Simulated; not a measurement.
# Rh4La2, ωPBEh: a self-consistent calculation at fixed positions

Program: an electronic-structure code (development build), plane waves with its own PAW datasets. The cell matches entry 1523500 of the Crystallography Open Database, at 0.969 times its volume per atom.

## Input

Lengths are in Å, energies in eV and positions fractional. Keys for the starting density, mixing and convergence are left out.

```yaml
crystal:
  lattice:
    - [0.0, 3.783319, 3.783319]
    - [3.783319, 0.0, 3.783319]
    - [3.783319, 3.783319, 0.0]
  atoms:
    - { symbol: Rh, position: [0.625, 0.625, 0.625] }
    - { symbol: Rh, position: [0.125, 0.625, 0.625] }
    - { symbol: Rh, position: [0.625, 0.625, 0.125] }
    - { symbol: Rh, position: [0.625, 0.125, 0.625] }
    - { symbol: La, position: [0.0, 0.0, 0.0] }
    - { symbol: La, position: [0.25, 0.25, 0.25] }
kpoints:
  mp_grid: { grid: [3, 3, 3], shift: [0, 0, 0] }
magnetization:
  spin_polarized: false
scf:
  occupations: { method: fermi_dirac, width: 0.0395 }
hamiltonian:
  pseudopotentials: { kind: paw }
  xc: wpbeh
basis:
  ecutwfc: 420
```

## Result

The hybrid ran on the mesh above. Its free energy and density were then corrected to a 4×4×4 mesh, by adding the change that a PBE run showed between the two meshes.

- Free energy: -38114.3155 eV per cell, -6352.3859 eV per atom (its zero depends on the PAW datasets)
- Valence electrons: 90
- k-points at the start of the run: 4
- Spin: not polarised

Electrons near each atom are the smooth valence density's integral over a sphere (radii in Å: Rh 1.40, La 1.40). The spheres may overlap, only waves up to 11 Å⁻¹ are summed, and the values aren't ionic charges.

| Atom | Electrons |
|---|---|
| Rh 1 | 16.48 |
| Rh 2 | 16.48 |
| Rh 3 | 16.48 |
| Rh 4 | 16.48 |
| La 5 | 8.35 |
| La 6 | 8.35 |

Long-wave Fourier components of the smooth valence density, as its integral over the cell times exp(-iG·r), in electrons:

| h k l | d, Å | Re | Im |
|---|---|---|---|
| 0 1 0 | 4.369 | -12.7 | 12.7 |
| 1 0 0 | 4.369 | -12.7 | 12.7 |
| 1 1 1 | 4.369 | -12.7 | -12.7 |
| 0 0 1 | 4.369 | -12.7 | 12.7 |
| 1 2 1 | 2.675 | 6.23 | 0.00 |
| 1 -1 0 | 2.675 | 6.23 | 0.00 |
| 2 1 1 | 2.675 | 6.23 | 0.00 |
| 0 1 -1 | 2.675 | 6.23 | 0.00 |
| 1 0 -1 | 2.675 | 6.23 | 0.00 |
| 1 1 2 | 2.675 | 6.23 | 0.00 |
| 0 2 1 | 2.281 | 13.6 | 13.6 |
| 1 2 0 | 2.281 | 13.6 | 13.6 |
| 1 -1 1 | 2.281 | 13.6 | -13.6 |
| 1 -1 -1 | 2.281 | 13.6 | 13.6 |

This state isn't known to be the ground state.
